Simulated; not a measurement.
# Te8In8Br8, a composed functional: a self-consistent calculation at fixed positions

Program: an electronic-structure code (development build), plane waves with its own PAW datasets. The cell is strained, with displaced atoms. It was generated, and needn't be a real material.

## Input

Lengths are in Å, energies in eV and positions fractional. Keys for the starting density, mixing and convergence are left out.

```yaml
crystal:
  lattice:
    - [11.018914, -0.174687, -7.114325]
    - [-0.09112, 7.290395, 0.040789]
    - [3.364067, -0.002093, 7.026359]
  atoms:
    - { symbol: Te, position: [0.379141, 0.141331, 0.815922] }
    - { symbol: Te, position: [0.885976, 0.139622, 0.347589] }
    - { symbol: Te, position: [0.366734, 0.62169, 0.420563] }
    - { symbol: Te, position: [0.85976, 0.629657, 0.927643] }
    - { symbol: Te, position: [0.109374, 0.862814, 0.648875] }
    - { symbol: Te, position: [0.609016, 0.853033, 0.168303] }
    - { symbol: Te, position: [0.144004, 0.379907, 0.079067] }
    - { symbol: Te, position: [0.636411, 0.367752, 0.567514] }
    - { symbol: In, position: [0.427325, 0.292198, 0.55103] }
    - { symbol: In, position: [0.931165, 0.308783, 0.052433] }
    - { symbol: In, position: [0.320789, 0.800549, 0.701759] }
    - { symbol: In, position: [0.819276, 0.79372, 0.216379] }
    - { symbol: In, position: [0.076953, 0.686806, 0.945718] }
    - { symbol: In, position: [0.568377, 0.701552, 0.457675] }
    - { symbol: In, position: [0.186937, 0.200411, 0.800835] }
    - { symbol: In, position: [0.677976, 0.2108, 0.298284] }
    - { symbol: Br, position: [0.387973, 0.103795, 0.301214] }
    - { symbol: Br, position: [0.884745, 0.121059, 0.79835] }
    - { symbol: Br, position: [0.365869, 0.602296, 0.95167] }
    - { symbol: Br, position: [0.864968, 0.61235, 0.455324] }
    - { symbol: Br, position: [0.11494, 0.900238, 0.20049] }
    - { symbol: Br, position: [0.61268, 0.895731, 0.703724] }
    - { symbol: Br, position: [0.138561, 0.394821, 0.554552] }
    - { symbol: Br, position: [0.634528, 0.394704, 0.058886] }
kpoints:
  mp_grid: { grid: [2, 3, 3], shift: [0.5, 0.5, 0.5] }
magnetization:
  spin_polarized: false
scf:
  occupations: { method: fermi_dirac }
  lower_state_search: "off"
hamiltonian:
  pseudopotentials: { kind: paw }
  xc: { exchange: { slater: 0.74, b88: 0.26 }, correlation: pbe }
basis:
  ecutwfc: 420
```

## Result

- Free energy: -119824.5683 eV per cell, -4992.6903 eV per atom (its zero depends on the PAW datasets)
- Energy extrapolated to zero smearing: -119824.5683 eV per cell
- Valence electrons: 288
- k-points at the start of the run: 9
- Spin: not polarised

Electrons near each atom are the smooth valence density's integral over a sphere (radii in Å: Te 1.40, In 1.40, Br 1.40). The spheres may overlap, only waves up to 11 Å⁻¹ are summed, and the values aren't ionic charges.

| Atom | Electrons |
|---|---|
| Te 1 | 14.32 |
| Te 2 | 14.12 |
| Te 3 | 14.19 |
| Te 4 | 14.16 |
| Te 5 | 14.10 |
| Te 6 | 14.15 |
| Te 7 | 14.20 |
| Te 8 | 14.24 |
| In 9 | 11.77 |
| In 10 | 11.62 |
| In 11 | 11.60 |
| In 12 | 11.68 |
| In 13 | 11.59 |
| In 14 | 11.72 |
| In 15 | 11.69 |
| In 16 | 11.74 |
| Br 17 | 6.11 |
| Br 18 | 6.09 |
| Br 19 | 6.07 |
| Br 20 | 6.15 |
| Br 21 | 6.04 |
| Br 22 | 6.10 |
| Br 23 | 6.10 |
| Br 24 | 6.15 |

Long-wave Fourier components of the smooth valence density, as its integral over the cell times exp(-iG·r), in electrons:

| h k l | d, Å | Re | Im |
|---|---|---|---|
| 1 0 0 | 13.007 | -1.86 | -1.68 |
| 0 0 1 | 7.728 | -5.42 | -0.64 |
| 0 1 0 | 7.288 | -6.22 | -0.72 |
| 1 0 -1 | 7.046 | -3.33 | -1.70 |
| 2 0 0 | 6.504 | -2.31 | 0.77 |
| 1 -1 0 | 6.433 | 0.73 | -0.84 |
| 1 0 1 | 6.303 | 92.2 | -1.12 |
| 1 1 0 | 6.286 | -1.90 | -0.43 |
| 2 0 -1 | 5.318 | -0.68 | -0.31 |
| 0 1 -1 | 5.313 | -6.72 | -1.43 |
| 0 1 1 | 5.292 | -3.04 | 3.56 |
| 1 -1 -1 | 5.094 | -54.0 | 2.84 |
| 1 1 -1 | 5.038 | -56.4 | 1.12 |
| 2 -1 0 | 4.919 | -4.56 | -1.94 |

This state isn't known to be the ground state.
